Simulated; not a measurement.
# K3V, a composed functional: a self-consistent calculation at fixed positions

Program: an electronic-structure code (development build), plane waves with its own PAW datasets. The cell is a known structure type with other elements put in, at an estimated volume. It was generated, and needn't be a real material.

## Input

Lengths are in Å, energies in eV and positions fractional. Keys for the starting density, mixing and convergence are left out.

```yaml
crystal:
  lattice:
    - [0.0, 5.08070387, 0.0]
    - [5.08070387, 0.0, 0.0]
    - [2.54035193, 2.54035193, -5.11966454]
  atoms:
    - { symbol: K, position: [0.5, 0.5, 0.0] }
    - { symbol: K, position: [0.75, 0.25, 0.5] }
    - { symbol: K, position: [0.25, 0.75, 0.5] }
    - { symbol: V, position: [0.0, 0.0, 0.0], spin: 2.0 }
kpoints:
  mp_grid: { grid: [2, 2, 2], shift: [0, 0, 0] }
magnetization:
  spin_polarized: true
scf:
  occupations: { method: cold, width: 0.0163 }
hamiltonian:
  pseudopotentials: { kind: paw }
  xc:
    exchange: pbe
    correlation: pbe
    exx: { coeff: 0.206, omega: 0.21 }
basis:
  ecutwfc: 420
```

## Result

The hybrid ran on the mesh above. Its free energy and density were then corrected to a 4×4×4 mesh, by adding the change that a PBE run showed between the two meshes.

- Free energy: -7523.2733 eV per cell, -1880.8183 eV per atom (its zero depends on the PAW datasets)
- Valence electrons: 40
- k-points at the start of the run: 4
- Spin: collinear
- Total spin moment of the cell: about 4.2 μB

Electrons near each atom are the smooth valence density's integral over a sphere (radii in Å: K 1.40, V 1.40). The spheres may overlap, only waves up to 11 Å⁻¹ are summed, and the values aren't ionic charges. The spin moments are the program's own, from other spheres that don't overlap.

| Atom | Electrons | Spin moment, μB |
|---|---|---|
| K 1 | 7.89 | 0.06 |
| K 2 | 7.89 | 0.04 |
| K 3 | 7.89 | 0.04 |
| V 4 | 11.74 | 3.59 |

Long-wave Fourier components of the smooth valence density, as its integral over the cell times exp(-iG·r), in electrons:

| h k l | d, Å | Re | Im |
|---|---|---|---|
| 0 0 1 | 5.120 | 4.07 | 0.00 |
| 0 1 0 | 4.551 | 3.92 | 0.00 |
| 0 1 1 | 4.551 | 3.92 | 0.00 |
| 1 0 0 | 4.551 | 3.92 | 0.00 |
| 1 0 1 | 4.551 | 3.92 | 0.00 |
| 1 -1 0 | 3.593 | 3.51 | 0.00 |
| 1 1 1 | 3.593 | 3.51 | 0.00 |
| 1 -1 1 | 2.941 | 23.0 | 0.00 |
| 1 -1 -1 | 2.941 | 23.0 | 0.00 |
| 1 1 0 | 2.941 | 23.0 | 0.00 |
| 1 1 2 | 2.941 | 23.0 | 0.00 |
| 0 1 -1 | 2.833 | 3.12 | 0.00 |
| 1 0 -1 | 2.833 | 3.12 | 0.00 |
| 0 1 2 | 2.833 | 3.12 | 0.00 |

This state isn't known to be the ground state.
